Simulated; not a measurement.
# Ir2Ga2B2, a composed functional: a self-consistent calculation at fixed positions

Program: an electronic-structure code (development build), plane waves with its own PAW datasets. The cell is a known structure type with other elements put in, then strained and with its atoms displaced. It was generated, and needn't be a real material.

## Input

Lengths are in Å, energies in eV and positions fractional. Keys for the starting density, mixing and convergence are left out.

```yaml
crystal:
  lattice:
    - [2.982525, -0.002784, -0.049662]
    - [-0.002784, 2.990225, -0.047159]
    - [-0.125219, -0.118909, 7.435829]
  atoms:
    - { symbol: Ir, position: [0.706404, 0.724308, 0.711037] }
    - { symbol: Ir, position: [0.238301, 0.236796, 0.254803] }
    - { symbol: Ga, position: [0.26847, 0.25165, 0.920236] }
    - { symbol: Ga, position: [0.770869, 0.74027, 0.093031] }
    - { symbol: B, position: [0.723705, 0.719831, 0.393489] }
    - { symbol: B, position: [0.278317, 0.28984, 0.593733] }
kpoints:
  mp_grid: { grid: [4, 4, 2], shift: [0, 0, 0] }
magnetization:
  spin_polarized: false
scf:
  occupations: { method: fermi_dirac }
hamiltonian:
  pseudopotentials: { kind: paw }
  xc: { preset: r2scan0, exx: 0.104 }
basis:
  ecutwfc: 500
```

## Result

The hybrid ran on the mesh above. Its free energy and density were then corrected to a 6×6×3 mesh, by adding the change that an r2SCAN run showed between the two meshes.

- Free energy: -31784.3039 eV per cell, -5297.3840 eV per atom (its zero depends on the PAW datasets)
- Valence electrons: 66
- k-points at the start of the run: 20
- Spin: not polarised

Electrons near each atom are the smooth valence density's integral over a sphere (radii in Å: Ir 1.40, Ga 1.40, B 1.15). The spheres may overlap, only waves up to 11 Å⁻¹ are summed, and the values aren't ionic charges.

| Atom | Electrons |
|---|---|
| Ir 1 | 16.48 |
| Ir 2 | 16.64 |
| Ga 3 | 12.87 |
| Ga 4 | 13.25 |
| B 5 | 2.70 |
| B 6 | 2.84 |

Long-wave Fourier components of the smooth valence density, as its integral over the cell times exp(-iG·r), in electrons:

| h k l | d, Å | Re | Im |
|---|---|---|---|
| 0 0 1 | 7.430 | 12.2 | -1.50 |
| 0 0 2 | 3.715 | -11.8 | -5.61 |
| 0 1 0 | 2.989 | -2.05 | -0.14 |
| 1 0 0 | 2.981 | -2.33 | -0.39 |
| 0 1 -1 | 2.804 | 8.13 | -0.26 |
| 1 0 -1 | 2.800 | 8.74 | 2.08 |
| 0 1 1 | 2.743 | -7.40 | -4.25 |
| 1 0 1 | 2.735 | -6.48 | -6.42 |
| 0 0 3 | 2.477 | 5.65 | 2.24 |
| 0 1 -2 | 2.366 | -16.1 | -1.35 |
| 1 0 -2 | 2.364 | -15.0 | 0.55 |
| 0 1 2 | 2.293 | 16.1 | 0.69 |
| 1 0 2 | 2.288 | 16.8 | -0.87 |
| 1 -1 0 | 2.114 | 27.8 | -1.48 |

This state isn't known to be the ground state.
